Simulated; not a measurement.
# Sc2Cl6, a composed functional: a self-consistent calculation at fixed positions

Program: an electronic-structure code (development build), plane waves with its own PAW datasets. The cell matches entry 1558410 of the Crystallography Open Database, at 1.003 times its volume per atom.

## Input

Lengths are in Å, energies in eV and positions fractional. Keys for the starting density, mixing and convergence are left out.

```yaml
crystal:
  lattice:
    - [3.19231024, 1.84308551, 5.93662084]
    - [-3.19231024, 1.84308551, 5.93662084]
    - [0.0, -3.68616101, 5.93662084]
  atoms:
    - { symbol: Sc, position: [0.3333, 0.3333, 0.3333] }
    - { symbol: Sc, position: [0.6667, 0.6667, 0.6667] }
    - { symbol: Cl, position: [0.7334, 0.4238, 0.0801] }
    - { symbol: Cl, position: [0.0801, 0.7334, 0.4238] }
    - { symbol: Cl, position: [0.4238, 0.0801, 0.7334] }
    - { symbol: Cl, position: [0.2666, 0.5762, 0.9199] }
    - { symbol: Cl, position: [0.9199, 0.2666, 0.5762] }
    - { symbol: Cl, position: [0.5762, 0.9199, 0.2666] }
kpoints:
  mp_grid: { grid: [4, 4, 4], shift: [0.5, 0.5, 0.5] }
magnetization:
  spin_polarized: false
scf:
  occupations: { method: fermi_dirac }
  lower_state_search: "off"
hamiltonian:
  pseudopotentials: { kind: paw }
  xc: { exchange: { rpbe: 0.27, slater: 0.73 }, correlation: pbe }
basis:
  ecutwfc: 420
```

## Result

- Free energy: -10437.9504 eV per cell, -1304.7438 eV per atom (its zero depends on the PAW datasets)
- Energy extrapolated to zero smearing: -10437.9504 eV per cell
- Valence electrons: 64
- k-points at the start of the run: 12
- Spin: not polarised

Electrons near each atom are the smooth valence density's integral over a sphere (radii in Å: Sc 1.40, Cl 1.28). The spheres may overlap, only waves up to 11 Å⁻¹ are summed, and the values aren't ionic charges.

| Atom | Electrons |
|---|---|
| Sc 1 | 9.54 |
| Sc 2 | 9.54 |
| Cl 3 | 6.18 |
| Cl 4 | 6.18 |
| Cl 5 | 6.18 |
| Cl 6 | 6.18 |
| Cl 7 | 6.18 |
| Cl 8 | 6.18 |

Long-wave Fourier components of the smooth valence density, as its integral over the cell times exp(-iG·r), in electrons:

| h k l | d, Å | Re | Im |
|---|---|---|---|
| 1 1 1 | 5.937 | 21.0 | 0.00 |
| 0 0 1 | 5.281 | -9.94 | 0.00 |
| 0 1 0 | 5.281 | -9.94 | 0.00 |
| 1 0 0 | 5.281 | -9.94 | 0.00 |
| 0 1 1 | 4.697 | -8.85 | 0.00 |
| 1 0 1 | 4.697 | -8.85 | 0.00 |
| 1 1 0 | 4.697 | -8.85 | 0.00 |
| 1 1 2 | 3.468 | -6.53 | 0.00 |
| 1 2 1 | 3.468 | -6.53 | 0.00 |
| 2 1 1 | 3.468 | -6.53 | 0.00 |
| 0 1 -1 | 3.192 | 1.77 | 0.00 |
| 1 0 -1 | 3.192 | 1.77 | 0.00 |
| 1 -1 0 | 3.192 | 1.77 | 0.00 |
| 1 2 2 | 2.994 | -5.44 | 0.00 |

This state isn't known to be the ground state.
